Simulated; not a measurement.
# Al2Sn4Gd3Nd, PBE: a self-consistent calculation at fixed positions

Program: an electronic-structure code (development build), plane waves with its own PAW datasets. The cell is a crystal's, with a point defect. It was generated, and needn't be a real material.

## Input

Lengths are in Å, energies in eV and positions fractional. Keys for the starting density, mixing and convergence are left out.

```yaml
crystal:
  lattice:
    - [0.206964, 5.778559, 0.02081]
    - [5.186639, -2.704918, 0.021493]
    - [2.016336, 0.044411, -7.440731]
  atoms:
    - { symbol: Al, position: [0.140408, 0.02568, 0.233525] }
    - { symbol: Al, position: [0.808009, 0.975596, 0.743934] }
    - { symbol: Sn, position: [0.27466, 0.295138, 0.48414] }
    - { symbol: Sn, position: [0.97707, 0.706777, 0.037541] }
    - { symbol: Sn, position: [0.738443, 0.729316, 0.497824] }
    - { symbol: Sn, position: [0.986177, 0.277815, 0.981256] }
    - { symbol: Gd, position: [0.53652, 0.737084, 0.119981] }
    - { symbol: Nd, position: [0.809989, 0.327297, 0.34278] }
    - { symbol: Gd, position: [0.534899, 0.30794, 0.848979] }
    - { symbol: Gd, position: [0.206839, 0.717813, 0.627935] }
kpoints:
  mp_grid: { grid: [4, 4, 3], shift: [0.0, 0.5, 0.5] }
magnetization:
  spin_polarized: false
scf:
  occupations: { method: fermi_dirac }
  lower_state_search: "off"
hamiltonian:
  pseudopotentials: { kind: paw }
  xc: pbe
basis:
  ecutwfc: 420
```

## Result

- Free energy: -60478.9699 eV per cell, -6047.8970 eV per atom (its zero depends on the PAW datasets)
- Energy extrapolated to zero smearing: -60477.4393 eV per cell
- Valence electrons: 130
- k-points at the start of the run: 24
- Spin: not polarised

Electrons near each atom are the smooth valence density's integral over a sphere (radii in Å: Al 1.40, Sn 1.40, Gd 1.40, Nd 1.40). The spheres may overlap, only waves up to 11 Å⁻¹ are summed, and the values aren't ionic charges.

| Atom | Electrons |
|---|---|
| Al 1 | 2.27 |
| Al 2 | 2.15 |
| Sn 3 | 12.55 |
| Sn 4 | 12.75 |
| Sn 5 | 12.64 |
| Sn 6 | 12.67 |
| Gd 7 | 16.02 |
| Nd 8 | 11.76 |
| Gd 9 | 15.94 |
| Gd 10 | 15.94 |

Long-wave Fourier components of the smooth valence density, as its integral over the cell times exp(-iG·r), in electrons:

| h k l | d, Å | Re | Im |
|---|---|---|---|
| 0 0 1 | 7.453 | 3.10 | 0.70 |
| 1 0 0 | 5.179 | 1.09 | 5.32 |
| 0 1 0 | 5.105 | -20.4 | 6.01 |
| 1 -1 0 | 4.878 | 1.92 | -1.76 |
| 0 1 1 | 4.826 | 6.00 | -3.64 |
| 1 0 1 | 4.523 | 15.0 | 6.87 |
| 1 -1 -1 | 4.343 | -20.0 | 6.59 |
| 1 0 -1 | 4.026 | -11.6 | 13.2 |
| 1 -1 1 | 3.862 | 7.33 | -2.78 |
| 0 1 -1 | 3.785 | -4.78 | -2.17 |
| 0 0 2 | 3.726 | 28.1 | -5.67 |
| 0 1 2 | 3.460 | 41.1 | 2.07 |
| 1 0 2 | 3.220 | 0.44 | -3.20 |
| 1 -1 -2 | 3.162 | 1.34 | 0.92 |

This state isn't known to be the ground state.
